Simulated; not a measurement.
# FS, BLYP: a self-consistent calculation at fixed positions

Program: an electronic-structure code (development build), plane waves with its own PAW datasets. The cell is a known structure type with other elements put in, at an estimated volume. It was generated, and needn't be a real material.

## Input

Lengths are in Å, energies in eV and positions fractional. Keys for the starting density, mixing and convergence are left out.

```yaml
crystal:
  lattice:
    - [0.0, 2.344121, 2.344121]
    - [2.344121, 0.0, 2.344121]
    - [2.344121, 2.344121, 0.0]
  atoms:
    - { symbol: F, position: [0.5, 0.5, 0.5] }
    - { symbol: S, position: [0.0, 0.0, 0.0] }
kpoints:
  mp_grid: { grid: [7, 7, 7], shift: [0.0, 0.0, 0.0] }
magnetization:
  spin_polarized: false
scf:
  occupations: { method: fermi_dirac }
  lower_state_search: "off"
hamiltonian:
  pseudopotentials: { kind: paw }
  xc: blyp
basis:
  ecutwfc: 420
```

## Result

- Free energy: -1712.7128 eV per cell, -856.3564 eV per atom (its zero depends on the PAW datasets)
- Energy extrapolated to zero smearing: -1712.6614 eV per cell
- Valence electrons: 13
- k-points at the start of the run: 20
- Spin: not polarised

Electrons near each atom are the smooth valence density's integral over a sphere (radii in Å: F 0.96, S 1.32). The spheres may overlap, only waves up to 11 Å⁻¹ are summed, and the values aren't ionic charges.

| Atom | Electrons |
|---|---|
| F 1 | 6.56 |
| S 2 | 4.84 |

Long-wave Fourier components of the smooth valence density, as its integral over the cell times exp(-iG·r), in electrons:

| h k l | d, Å | Re | Im |
|---|---|---|---|
| 0 0 1 | 2.707 | -3.01 | 0.00 |
| 0 1 0 | 2.707 | -3.01 | 0.00 |
| 1 0 0 | 2.707 | -3.01 | 0.00 |
| 1 1 1 | 2.707 | -3.01 | 0.00 |
| 0 1 1 | 2.344 | 6.03 | 0.00 |
| 1 0 1 | 2.344 | 6.03 | 0.00 |
| 1 1 0 | 2.344 | 6.03 | 0.00 |
| 0 1 -1 | 1.657 | 3.34 | 0.00 |
| 1 0 -1 | 1.657 | 3.34 | 0.00 |
| 1 1 2 | 1.657 | 3.34 | 0.00 |
| 1 -1 0 | 1.657 | 3.34 | 0.00 |
| 1 2 1 | 1.657 | 3.34 | 0.00 |
| 2 1 1 | 1.657 | 3.34 | 0.00 |
| 0 1 2 | 1.414 | -2.41 | 0.00 |

This state isn't known to be the ground state.
